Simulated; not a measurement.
# FeMnF5, r2SCAN with spin-orbit coupling: a self-consistent calculation at fixed positions

Program: an electronic-structure code (development build), plane waves with its own PAW datasets. The cell is a known structure type with other elements put in, at an estimated volume. It was generated, and needn't be a real material.

## Input

Lengths are in Å, energies in eV and positions fractional. Keys for the starting density, mixing and convergence are left out.

```yaml
crystal:
  lattice:
    - [0.0, 0.0, 3.513744]
    - [3.668867, -3.063439, 1.756872]
    - [3.668867, 3.063439, -1.756872]
  atoms:
    - { symbol: Fe, position: [0.0, 0.0, 0.0], spin: 4, spin_axis: [0.72047, 0.60158, -0.345] }
    - { symbol: Mn, position: [0.0, 0.5, 0.5], spin: -4.5, spin_axis: [0.72047, 0.60158, -0.345] }
    - { symbol: F, position: [0.0, 0.742, 0.742] }
    - { symbol: F, position: [0.0, 0.258, 0.258] }
    - { symbol: F, position: [0.5, 0.5, 0.5] }
    - { symbol: F, position: [0.709, 0.791, 0.209] }
    - { symbol: F, position: [0.291, 0.209, 0.791] }
kpoints:
  mp_grid: { grid: [6, 4, 4], shift: [0.5, 0.0, 0.0] }
magnetization:
  noncollinear: true
  spin_orbit: true
scf:
  occupations: { method: methfessel_paxton, width: 0.1094 }
hamiltonian:
  pseudopotentials: { kind: paw_fr }
  xc: r2scan
basis:
  ecutwfc: 500
```

## Result

- Free energy: -12438.4383 eV per cell, -1776.9198 eV per atom (its zero depends on the PAW datasets)
- Energy extrapolated to zero smearing: -12438.4384 eV per cell
- Valence electrons: 66
- k-points at the start of the run: 48
- Spin: spinor wavefunctions
- Total spin moment of the cell: about (0.0, 0.0, 0.0) μB

Electrons near each atom are the smooth valence density's integral over a sphere (radii in Å: Fe 1.40, Mn 1.40, F 0.96). The spheres may overlap, only waves up to 11 Å⁻¹ are summed, and the values aren't ionic charges. The spin moments are the program's own, under a smooth weight round each atom that overlaps its neighbours', so an atom can show some of a neighbour's spin and they needn't add up to the total.

| Atom | Electrons | Spin moment (x, y, z), μB |
|---|---|---|
| Fe 1 | 15.51 | 2.49, 2.08, -1.19 |
| Mn 2 | 17.24 | -2.46, -2.05, 1.18 |
| F 3 | 6.85 | -0.07, -0.06, 0.04 |
| F 4 | 6.85 | -0.07, -0.06, 0.04 |
| F 5 | 6.92 | -0.51, -0.43, 0.24 |
| F 6 | 6.83 | -0.11, -0.09, 0.05 |
| F 7 | 6.83 | -0.11, -0.09, 0.05 |

Long-wave Fourier components of the smooth valence density, as its integral over the cell times exp(-iG·r), in electrons:

| h k l | d, Å | Re | Im |
|---|---|---|---|
| 0 0 1 | 4.703 | -2.67 | 0.00 |
| 0 1 0 | 4.703 | -2.67 | 0.00 |
| 0 1 1 | 3.669 | 29.6 | 0.00 |
| 1 0 -1 | 3.169 | -5.12 | 0.00 |
| 1 1 0 | 3.169 | -5.12 | 0.00 |
| 0 1 -1 | 3.063 | 28.7 | 0.00 |
| 1 0 0 | 3.048 | 24.4 | 0.00 |
| 1 1 -1 | 3.048 | 24.4 | 0.00 |
| 0 0 2 | 2.352 | 5.61 | 0.00 |
| 0 2 0 | 2.352 | 5.61 | 0.00 |
| 1 0 -2 | 2.345 | 2.06 | 0.00 |
| 1 1 1 | 2.345 | 2.06 | 0.00 |
| 1 2 0 | 2.345 | 2.06 | 0.00 |
| 1 -1 -1 | 2.345 | 2.06 | 0.00 |

This state isn't known to be the ground state.
